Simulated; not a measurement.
# Li2Zn2, r2SCAN: a self-consistent calculation at fixed positions

Program: an electronic-structure code (development build), plane waves with its own PAW datasets. The cell is disordered. It was generated, and needn't be a real material.

## Input

Lengths are in Å, energies in eV and positions fractional. Keys for the starting density, mixing and convergence are left out.

```yaml
crystal:
  lattice:
    - [3.415114, -0.991044, -0.785599]
    - [0.520303, 4.392851, -1.089393]
    - [1.076275, 0.859441, 3.512095]
  atoms:
    - { symbol: Li, position: [0.739454, 0.535251, 0.601506] }
    - { symbol: Li, position: [0.226361, 0.603486, 0.093035] }
    - { symbol: Zn, position: [0.099515, 0.103008, 0.815488] }
    - { symbol: Zn, position: [0.648239, 0.03463, 0.319531] }
kpoints:
  mp_grid: { grid: [5, 4, 5], shift: [0.0, 0.0, 0.0] }
magnetization:
  spin_polarized: false
scf:
  occupations: { method: tetrahedron }
  lower_state_search: "off"
hamiltonian:
  pseudopotentials: { kind: paw }
  xc: r2scan
basis:
  ecutwfc: 500
```

## Result

- Free energy: -7061.3049 eV per cell, -1765.3262 eV per atom (its zero depends on the PAW datasets)
- Valence electrons: 30
- k-points at the start of the run: 51
- Spin: not polarised

Electrons near each atom are the smooth valence density's integral over a sphere (radii in Å: Li 1.40, Zn 1.40). The spheres may overlap, only waves up to 11 Å⁻¹ are summed, and the values aren't ionic charges.

| Atom | Electrons |
|---|---|
| Li 1 | 2.81 |
| Li 2 | 2.81 |
| Zn 3 | 11.28 |
| Zn 4 | 11.27 |

Long-wave Fourier components of the smooth valence density, as its integral over the cell times exp(-iG·r), in electrons:

| h k l | d, Å | Re | Im |
|---|---|---|---|
| 0 1 0 | 4.529 | 13.9 | -6.38 |
| 0 0 1 | 3.771 | -0.15 | 0.20 |
| 1 0 0 | 3.622 | 2.19 | 2.06 |
| 1 -1 0 | 2.984 | 1.25 | 5.25 |
| 0 1 1 | 2.942 | 2.80 | -2.20 |
| 0 1 -1 | 2.856 | -3.88 | 0.88 |
| 1 1 0 | 2.695 | -0.38 | -0.56 |
| 1 0 1 | 2.622 | 12.7 | 2.55 |
| 1 0 -1 | 2.602 | -3.06 | -16.9 |
| 1 -1 -1 | 2.356 | -1.79 | -12.2 |
| 1 -1 1 | 2.325 | 9.43 | 12.5 |
| 0 2 0 | 2.264 | 10.0 | -11.8 |
| 1 1 1 | 2.218 | 16.2 | 0.93 |
| 1 1 -1 | 2.168 | -10.4 | -6.63 |

This state isn't known to be the ground state.
